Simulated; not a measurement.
# Al2F2O8, r2SCAN: a self-consistent calculation at fixed positions

Program: an electronic-structure code (development build), plane waves with its own PAW datasets. The cell is a known structure type with other elements put in, then strained and with its atoms displaced. It was generated, and needn't be a real material.

## Input

Lengths are in Å, energies in eV and positions fractional. Keys for the starting density, mixing and convergence are left out.

```yaml
crystal:
  lattice:
    - [4.727381, -0.012212, 0.035147]
    - [-2.345075, 4.280987, 0.05039]
    - [0.057431, 0.127478, 8.107159]
  atoms:
    - { symbol: Al, position: [0.353395, 0.633276, 0.062705] }
    - { symbol: Al, position: [0.630595, 0.353371, 0.566256] }
    - { symbol: F, position: [0.322316, 0.704686, 0.439449] }
    - { symbol: F, position: [0.679004, 0.286104, 0.934823] }
    - { symbol: O, position: [0.339658, 0.670576, 0.259927] }
    - { symbol: O, position: [0.668625, 0.328632, 0.764046] }
    - { symbol: O, position: [0.53401, 0.970264, 0.974712] }
    - { symbol: O, position: [0.455012, 0.016734, 0.477413] }
    - { symbol: O, position: [0.999048, 0.448476, 0.988946] }
    - { symbol: O, position: [0.986171, 0.549536, 0.484636] }
    - { symbol: O, position: [0.532577, 0.435376, 0.027391] }
    - { symbol: O, position: [0.465961, 0.553816, 0.525462] }
kpoints:
  mp_grid: { grid: [4, 4, 3], shift: [0.5, 0.5, 0.5] }
magnetization:
  spin_polarized: false
scf:
  occupations: { method: fermi_dirac }
  lower_state_search: "off"
hamiltonian:
  pseudopotentials: { kind: paw }
  xc: r2scan
basis:
  ecutwfc: 500
```

## Result

- Free energy: -7199.5691 eV per cell, -599.9641 eV per atom (its zero depends on the PAW datasets)
- Energy extrapolated to zero smearing: -7199.5644 eV per cell
- Valence electrons: 68
- k-points at the start of the run: 24
- Spin: not polarised

Electrons near each atom are the smooth valence density's integral over a sphere (radii in Å: Al 1.40, F 0.96, O 0.95). The spheres may overlap, only waves up to 11 Å⁻¹ are summed, and the values aren't ionic charges.

| Atom | Electrons |
|---|---|
| Al 1 | 6.50 |
| Al 2 | 6.47 |
| F 3 | 7.17 |
| F 4 | 7.24 |
| O 5 | 5.81 |
| O 6 | 5.90 |
| O 7 | 5.94 |
| O 8 | 5.90 |
| O 9 | 5.89 |
| O 10 | 5.86 |
| O 11 | 5.86 |
| O 12 | 5.93 |

Long-wave Fourier components of the smooth valence density, as its integral over the cell times exp(-iG·r), in electrons:

| h k l | d, Å | Re | Im |
|---|---|---|---|
| 0 0 1 | 8.104 | 0.11 | 0.02 |
| 0 1 0 | 4.273 | -18.7 | -0.08 |
| 1 0 0 | 4.139 | -21.2 | 0.18 |
| 1 -1 0 | 4.134 | -24.6 | -0.15 |
| 0 0 2 | 4.052 | 28.5 | 9.19 |
| 0 1 1 | 3.830 | 13.0 | -13.8 |
| 0 1 -1 | 3.732 | -12.3 | -14.4 |
| 1 0 1 | 3.728 | -12.7 | 12.2 |
| 1 -1 -1 | 3.687 | -10.5 | -3.14 |
| 1 -1 1 | 3.679 | 9.42 | -3.96 |
| 1 0 -1 | 3.645 | 12.5 | 12.1 |
| 0 1 2 | 2.988 | -5.51 | 2.14 |
| 1 0 2 | 2.937 | -6.65 | -1.63 |
| 1 -1 -2 | 2.897 | -9.35 | 11.3 |

This state isn't known to be the ground state.
